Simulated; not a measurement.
# Na8Co2O6, a composed functional: a self-consistent calculation at fixed positions

Program: an electronic-structure code (development build), plane waves with its own PAW datasets. The cell is strained, with displaced atoms. It was generated, and needn't be a real material.

## Input

Lengths are in Å, energies in eV and positions fractional. Keys for the starting density, mixing and convergence are left out.

```yaml
crystal:
  lattice:
    - [8.163698, -0.004398, -0.091772]
    - [-2.261931, 5.904995, -0.07599]
    - [-0.053796, -2.995748, 5.051237]
  atoms:
    - { symbol: Na, position: [0.300536, 0.833823, 0.753333] }
    - { symbol: Na, position: [0.112574, 0.631774, 0.191289] }
    - { symbol: Na, position: [0.202671, 0.258317, 0.60335] }
    - { symbol: Co, position: [0.018888, 0.017794, 0.993293] }
    - { symbol: O, position: [0.888533, 0.671822, 0.952627] }
    - { symbol: O, position: [0.522916, 0.942659, 0.597168] }
    - { symbol: O, position: [0.074939, 0.310949, 0.363966] }
    - { symbol: Na, position: [0.810098, 0.792814, 0.410041] }
    - { symbol: Na, position: [0.626408, 0.668536, 0.815752] }
    - { symbol: Na, position: [0.377038, 0.431451, 0.213051] }
    - { symbol: Na, position: [0.716034, 0.294372, 0.975712] }
    - { symbol: O, position: [0.346325, 0.663871, 0.989079] }
    - { symbol: O, position: [0.042289, 0.886537, 0.636517] }
    - { symbol: O, position: [0.552761, 0.284502, 0.318292] }
    - { symbol: Na, position: [0.867593, 0.435852, 0.51038] }
    - { symbol: Co, position: [0.500932, 0.998409, 0.270981] }
kpoints:
  mp_grid: { grid: [3, 4, 4], shift: [0.0, 0.5, 0.0] }
magnetization:
  spin_polarized: false
scf:
  occupations: { method: cold, width: 0.0161 }
  lower_state_search: "off"
hamiltonian:
  pseudopotentials: { kind: paw }
  xc: { exchange: r2scan, correlation: pbesol }
basis:
  ecutwfc: 500
```

## Result

- Free energy: -25615.0402 eV per cell, -1600.9400 eV per atom (its zero depends on the PAW datasets)
- Energy extrapolated to zero smearing: -25615.0406 eV per cell
- Valence electrons: 142
- k-points at the start of the run: 24
- Spin: not polarised

Electrons near each atom are the smooth valence density's integral over a sphere (radii in Å: Na 1.40, Co 1.39, O 0.95). The spheres may overlap, only waves up to 11 Å⁻¹ are summed, and the values aren't ionic charges.

| Atom | Electrons |
|---|---|
| Na 1 | 8.55 |
| Na 2 | 8.37 |
| Na 3 | 8.65 |
| Co 4 | 16.84 |
| O 5 | 5.64 |
| O 6 | 5.57 |
| O 7 | 5.65 |
| Na 8 | 8.48 |
| Na 9 | 8.33 |
| Na 10 | 8.38 |
| Na 11 | 8.39 |
| O 12 | 5.67 |
| O 13 | 5.68 |
| O 14 | 5.85 |
| Na 15 | 8.55 |
| Co 16 | 17.83 |

Long-wave Fourier components of the smooth valence density, as its integral over the cell times exp(-iG·r), in electrons:

| h k l | d, Å | Re | Im |
|---|---|---|---|
| 1 0 0 | 7.411 | 2.03 | -3.49 |
| 1 -1 0 | 5.324 | -2.61 | -5.08 |
| 0 1 -1 | 5.141 | 16.2 | 5.58 |
| 0 1 0 | 5.026 | 10.8 | 8.66 |
| 0 0 1 | 4.998 | 4.61 | -11.6 |
| 1 0 -1 | 4.684 | 6.12 | -11.6 |
| 1 -1 1 | 4.653 | 10.1 | 11.6 |
| 1 1 -1 | 3.896 | 9.26 | -11.3 |
| 2 -1 0 | 3.852 | 43.3 | -8.77 |
| 1 0 1 | 3.756 | 3.61 | 8.94 |
| 2 0 0 | 3.705 | 19.4 | -2.64 |
| 1 1 0 | 3.529 | -4.39 | -2.43 |
| 2 0 -1 | 3.380 | 0.70 | 19.4 |
| 2 -1 1 | 3.316 | 16.5 | -8.59 |

This state isn't known to be the ground state.
